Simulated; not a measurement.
# F4Cd2As4Ge2Ta2Au2, r2SCAN: a self-consistent calculation at fixed positions

Program: an electronic-structure code (development build), plane waves with its own PAW datasets. The cell is a stack of two films. It was generated, and needn't be a real material.

## Input

Lengths are in Å, energies in eV and positions fractional. Keys for the starting density, mixing and convergence are left out.

```yaml
crystal:
  lattice:
    - [4.120972, 0.028802, 0.027879]
    - [-0.047217, -6.901396, -0.217849]
    - [0.078201, 0.372749, 11.225656]
  atoms:
    - { symbol: F, position: [0.47658, 0.609449, 0.561106] }
    - { symbol: F, position: [0.501007, 0.115178, 0.070631] }
    - { symbol: F, position: [0.510375, 0.957208, 0.34695] }
    - { symbol: F, position: [0.494085, 0.452001, 0.27523] }
    - { symbol: Cd, position: [0.969691, 0.7837, 0.188253] }
    - { symbol: Cd, position: [0.978492, 0.279024, 0.436662] }
    - { symbol: As, position: [0.980639, 0.164653, 0.227062] }
    - { symbol: As, position: [0.996048, 0.657087, 0.37823] }
    - { symbol: As, position: [0.476767, 0.178408, 0.53654] }
    - { symbol: As, position: [0.470166, 0.690936, 0.090322] }
    - { symbol: Ge, position: [0.902294, 0.679302, 0.688699] }
    - { symbol: Ge, position: [0.902581, 0.182135, 0.914493] }
    - { symbol: Ta, position: [0.396057, 0.39607, 0.80437] }
    - { symbol: Ta, position: [0.397048, 0.900103, 0.808715] }
    - { symbol: Au, position: [0.904842, 0.103058, 0.704205] }
    - { symbol: Au, position: [0.898688, 0.604027, 0.920704] }
kpoints:
  mp_grid: { grid: [5, 3, 2], shift: [0.0, 0.5, 0.5] }
magnetization:
  spin_polarized: false
scf:
  occupations: { method: fermi_dirac }
  lower_state_search: "off"
hamiltonian:
  pseudopotentials: { kind: paw }
  xc: r2scan
basis:
  ecutwfc: 500
```

## Result

- Free energy: -94041.3557 eV per cell, -5877.5847 eV per atom (its zero depends on the PAW datasets)
- Energy extrapolated to zero smearing: -94041.1692 eV per cell
- Valence electrons: 220
- k-points at the start of the run: 15
- Spin: not polarised

Electrons near each atom are the smooth valence density's integral over a sphere (radii in Å: F 0.96, Cd 1.40, As 1.40, Ge 1.40, Ta 1.40, Au 1.40). The spheres may overlap, only waves up to 11 Å⁻¹ are summed, and the values aren't ionic charges.

| Atom | Electrons |
|---|---|
| F 1 | 6.62 |
| F 2 | 6.60 |
| F 3 | 6.61 |
| F 4 | 6.60 |
| Cd 5 | 19.13 |
| Cd 6 | 18.98 |
| As 7 | 13.58 |
| As 8 | 13.62 |
| As 9 | 13.96 |
| As 10 | 14.02 |
| Ge 11 | 12.69 |
| Ge 12 | 12.89 |
| Ta 13 | 10.80 |
| Ta 14 | 10.78 |
| Au 15 | 18.02 |
| Au 16 | 17.92 |

Long-wave Fourier components of the smooth valence density, as its integral over the cell times exp(-iG·r), in electrons:

| h k l | d, Å | Re | Im |
|---|---|---|---|
| 0 0 1 | 11.208 | -0.03 | 1.57 |
| 0 1 0 | 6.890 | 0.90 | -0.69 |
| 0 1 -1 | 6.046 | -12.7 | 23.3 |
| 0 1 1 | 5.707 | 10.3 | 25.2 |
| 0 0 2 | 5.604 | -18.0 | 11.0 |
| 0 1 -2 | 4.492 | -32.8 | 0.87 |
| 0 1 2 | 4.216 | 2.17 | -31.0 |
| 1 0 0 | 4.120 | 34.8 | 21.3 |
| 1 0 1 | 3.884 | -8.93 | -3.01 |
| 1 0 -1 | 3.851 | 3.96 | 11.6 |
| 0 0 3 | 3.736 | -12.9 | -3.62 |
| 1 -1 0 | 3.557 | -1.44 | 2.02 |
| 1 1 0 | 3.516 | -0.19 | 1.25 |
| 0 2 0 | 3.445 | -41.5 | -55.8 |

This state isn't known to be the ground state.
